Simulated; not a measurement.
# Ni2Ag2I6, a composed functional +U: a self-consistent calculation at fixed positions

Program: an electronic-structure code (development build), plane waves with its own PAW datasets. The cell is a known structure type with other elements put in, then strained and with its atoms displaced. It was generated, and needn't be a real material.

## Input

Lengths are in Å, energies in eV and positions fractional. Keys for the starting density, mixing and convergence are left out.

```yaml
crystal:
  lattice:
    - [3.165267, 3.781087, 5.757836]
    - [3.109289, -3.523469, 5.6167]
    - [8.297299, 0.061575, -0.102185]
  atoms:
    - { symbol: Ni, position: [0.019971, 0.000622, 0.006966] }
    - { symbol: Ni, position: [0.510081, 0.481791, 0.497739] }
    - { symbol: Ag, position: [0.70049, 0.748578, 0.769591] }
    - { symbol: Ag, position: [0.244933, 0.274463, 0.237836] }
    - { symbol: I, position: [0.270154, 0.7923, 0.18137] }
    - { symbol: I, position: [0.212877, 0.726184, 0.819174] }
    - { symbol: I, position: [0.717866, 0.21472, 0.823189] }
    - { symbol: I, position: [0.802053, 0.258997, 0.168417] }
    - { symbol: I, position: [0.733487, 0.70832, 0.340968] }
    - { symbol: I, position: [0.296726, 0.258901, 0.640979] }
kpoints:
  mp_grid: { grid: [3, 3, 3], shift: [0.5, 0.0, 0.0] }
magnetization:
  spin_polarized: false
scf:
  occupations: { method: gaussian, width: 0.0135 }
  lower_state_search: "off"
hamiltonian:
  pseudopotentials: { kind: paw }
  xc:
    exchange: { pbe: { weight: 1.0, kappa: 0.635, mu: 0.1284 } }
    correlation: lyp
  hubbard:
    projectors: all-electron-ortho-atomic
    sites: [{ species: Ni, l: d, u: 2.05, j: 0.7 }]
basis:
  ecutwfc: 420
```

## Result

- Free energy: -71150.6446 eV per cell, -7115.0645 eV per atom (its zero depends on the PAW datasets)
- Energy extrapolated to zero smearing: -71150.6442 eV per cell
- Valence electrons: 176
- k-points at the start of the run: 14
- Spin: not polarised

Electrons near each atom are the smooth valence density's integral over a sphere (radii in Å: Ni 1.38, Ag 1.40, I 1.40). The spheres may overlap, only waves up to 11 Å⁻¹ are summed, and the values aren't ionic charges.

| Atom | Electrons |
|---|---|
| Ni 1 | 17.96 |
| Ni 2 | 17.24 |
| Ag 3 | 17.66 |
| Ag 4 | 17.67 |
| I 5 | 15.11 |
| I 6 | 15.06 |
| I 7 | 15.01 |
| I 8 | 15.14 |
| I 9 | 15.04 |
| I 10 | 15.05 |

Eigenvalues of the Hubbard occupation matrices (for one spin):

- Ni 1 3d: 0.67 0.90 0.97 0.97 0.98
- Ni 2 3d: 0.68 0.83 0.98 0.98 0.98

Long-wave Fourier components of the smooth valence density, as its integral over the cell times exp(-iG·r), in electrons:

| h k l | d, Å | Re | Im |
|---|---|---|---|
| 0 0 1 | 7.314 | 12.6 | -1.73 |
| 1 0 0 | 6.263 | -7.24 | -1.87 |
| 1 1 1 | 6.123 | 15.5 | -2.97 |
| 0 1 0 | 6.051 | -3.18 | -2.49 |
| 1 1 0 | 5.722 | 26.4 | -4.33 |
| 1 0 1 | 5.498 | 26.3 | -10.3 |
| 0 1 1 | 5.381 | 26.0 | 5.22 |
| 1 0 -1 | 4.253 | 44.9 | 8.58 |
| 0 1 -1 | 4.172 | 44.0 | 0.20 |
| 1 1 2 | 4.076 | 32.1 | 0.01 |
| 2 1 1 | 3.785 | 32.0 | 2.11 |
| 1 1 -1 | 3.732 | 46.6 | -4.09 |
| 0 0 2 | 3.657 | -33.8 | -1.04 |
| 1 2 1 | 3.655 | 33.3 | -6.28 |

This state isn't known to be the ground state.
